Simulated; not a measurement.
# As2Na6, a composed functional: a self-consistent calculation at fixed positions

Program: an electronic-structure code (development build), plane waves with its own PAW datasets. The cell is strained, with displaced atoms. It was generated, and needn't be a real material.

## Input

Lengths are in Å, energies in eV and positions fractional. Keys for the starting density, mixing and convergence are left out.

```yaml
crystal:
  lattice:
    - [5.136336, -0.03481, 0.004379]
    - [-2.598315, 4.468026, -0.016121]
    - [0.00773, -0.028398, 9.129836]
  atoms:
    - { symbol: As, position: [0.341715, 0.665385, 0.257095] }
    - { symbol: As, position: [0.698648, 0.376673, 0.75901] }
    - { symbol: Na, position: [0.996032, 0.983702, 0.248399] }
    - { symbol: Na, position: [0.011399, 0.999515, 0.748055] }
    - { symbol: Na, position: [0.321624, 0.654004, 0.582882] }
    - { symbol: Na, position: [0.672016, 0.331181, 0.0706] }
    - { symbol: Na, position: [0.361981, 0.701489, 0.916263] }
    - { symbol: Na, position: [0.667442, 0.34653, 0.41921] }
kpoints:
  mp_grid: { grid: [4, 4, 2], shift: [0.5, 0.5, 0.5] }
magnetization:
  spin_polarized: false
scf:
  occupations: { method: fermi_dirac, width: 0.0128 }
  lower_state_search: "off"
hamiltonian:
  pseudopotentials: { kind: paw }
  xc: { exchange: { rpw86: 0.83, b88: 0.17 }, correlation: pbe }
basis:
  ecutwfc: 420
```

## Result

- Free energy: -18738.2194 eV per cell, -2342.2774 eV per atom (its zero depends on the PAW datasets)
- Energy extrapolated to zero smearing: -18738.2194 eV per cell
- Valence electrons: 84
- k-points at the start of the run: 16
- Spin: not polarised

Electrons near each atom are the smooth valence density's integral over a sphere (radii in Å: As 1.40, Na 1.40). The spheres may overlap, only waves up to 11 Å⁻¹ are summed, and the values aren't ionic charges.

| Atom | Electrons |
|---|---|
| As 1 | 13.95 |
| As 2 | 13.97 |
| Na 3 | 8.31 |
| Na 4 | 8.32 |
| Na 5 | 8.27 |
| Na 6 | 8.26 |
| Na 7 | 8.26 |
| Na 8 | 8.25 |

Long-wave Fourier components of the smooth valence density, as the integral over the cell of the density times exp(-iG·r), in electrons:

| h k l | d, Å | Re | Im |
|---|---|---|---|
| 0 0 1 | 9.130 | 0.38 | 0.70 |
| 0 0 2 | 4.565 | -24.1 | 2.85 |
| 1 -1 0 | 4.475 | -11.2 | -1.43 |
| 0 1 0 | 4.450 | -14.8 | 3.46 |
| 1 0 0 | 4.423 | -11.2 | 1.70 |
| 1 -1 1 | 4.025 | 8.16 | -1.46 |
| 1 -1 -1 | 4.011 | -10.4 | -0.62 |
| 0 1 -1 | 4.010 | -5.29 | 1.43 |
| 0 1 1 | 3.990 | 9.03 | -2.68 |
| 1 0 -1 | 3.983 | 7.41 | 0.28 |
| 1 0 1 | 3.978 | -9.82 | 4.24 |
| 1 -1 2 | 3.203 | -10.7 | -1.07 |
| 0 1 -2 | 3.196 | -7.42 | -2.29 |
| 1 -1 -2 | 3.188 | -12.9 | 1.17 |

This state isn't known to be the ground state.
